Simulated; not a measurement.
# Sb2Au2Na4, a composed functional +U: a self-consistent calculation at fixed positions

Program: an electronic-structure code (development build), plane waves with its own PAW datasets. The cell is strained, with displaced atoms. It was generated, and needn't be a real material.

## Input

Lengths are in Å, energies in eV and positions fractional. Keys for the starting density, mixing and convergence are left out.

```yaml
crystal:
  lattice:
    - [4.459046, 3.659192, -0.018088]
    - [4.454115, -3.653141, -0.027651]
    - [0.028792, -0.007387, -5.700712]
  atoms:
    - { symbol: Sb, position: [0.218833, 0.788836, 0.73584] }
    - { symbol: Sb, position: [0.797965, 0.194771, 0.241279] }
    - { symbol: Au, position: [0.501331, 0.514226, 0.009129] }
    - { symbol: Au, position: [0.496084, 0.506029, 0.485479] }
    - { symbol: Na, position: [0.662709, 0.980857, 0.76751] }
    - { symbol: Na, position: [0.340145, 0.010005, 0.252325] }
    - { symbol: Na, position: [0.992938, 0.684678, 0.255281] }
    - { symbol: Na, position: [0.034338, 0.340909, 0.755031] }
kpoints:
  mp_grid: { grid: [3, 3, 3], shift: [0.5, 0.0, 0.5] }
magnetization:
  spin_polarized: false
scf:
  occupations: { method: fermi_dirac, width: 0.0296 }
  lower_state_search: "off"
hamiltonian:
  pseudopotentials: { kind: paw }
  xc: { exchange: { b88: 0.4, rpw86: 0.6 }, correlation: lda }
  hubbard:
    projectors: all-electron-ortho-atomic
    sites: [{ species: Au, l: d, u_eff: 6.5 }]
basis:
  ecutwfc: 420
```

## Result

- Free energy: -45794.1891 eV per cell, -5724.2736 eV per atom (its zero depends on the PAW datasets)
- Energy extrapolated to zero smearing: -45794.1891 eV per cell
- Valence electrons: 104
- k-points at the start of the run: 14
- Spin: not polarised

Electrons near each atom are the smooth valence density's integral over a sphere (radii in Å: Sb 1.40, Au 1.40, Na 1.40). The spheres may overlap, only waves up to 11 Å⁻¹ are summed, and the values aren't ionic charges.

| Atom | Electrons |
|---|---|
| Sb 1 | 13.44 |
| Sb 2 | 13.36 |
| Au 3 | 18.07 |
| Au 4 | 18.08 |
| Na 5 | 8.30 |
| Na 6 | 8.31 |
| Na 7 | 8.31 |
| Na 8 | 8.28 |

Eigenvalues of the Hubbard occupation matrices (for one spin):

- Au 3 5d: 0.95 0.99 0.99 0.99 1.00
- Au 4 5d: 0.95 0.99 0.99 0.99 1.00

Long-wave Fourier components of the smooth valence density, as the integral over the cell of the density times exp(-iG·r), in electrons:

| h k l | d, Å | Re | Im |
|---|---|---|---|
| 0 0 1 | 5.700 | 0.36 | -2.53 |
| 1 0 0 | 5.657 | -19.3 | -1.86 |
| 0 1 0 | 5.649 | -17.0 | 3.52 |
| 1 1 0 | 4.456 | 35.6 | -0.43 |
| 0 1 1 | 4.030 | -8.66 | -1.17 |
| 1 0 1 | 4.024 | 10.3 | 3.73 |
| 1 0 -1 | 4.006 | -11.1 | 1.76 |
| 0 1 -1 | 3.996 | 9.86 | -1.00 |
| 1 -1 0 | 3.656 | -1.95 | 4.14 |
| 1 1 1 | 3.528 | 0.12 | -4.81 |
| 1 1 -1 | 3.494 | -1.80 | 3.34 |
| 1 -1 -1 | 3.081 | 14.9 | 4.28 |
| 1 -1 1 | 3.074 | -14.7 | -0.16 |
| 0 0 2 | 2.850 | -20.5 | 0.76 |

This state isn't known to be the ground state.
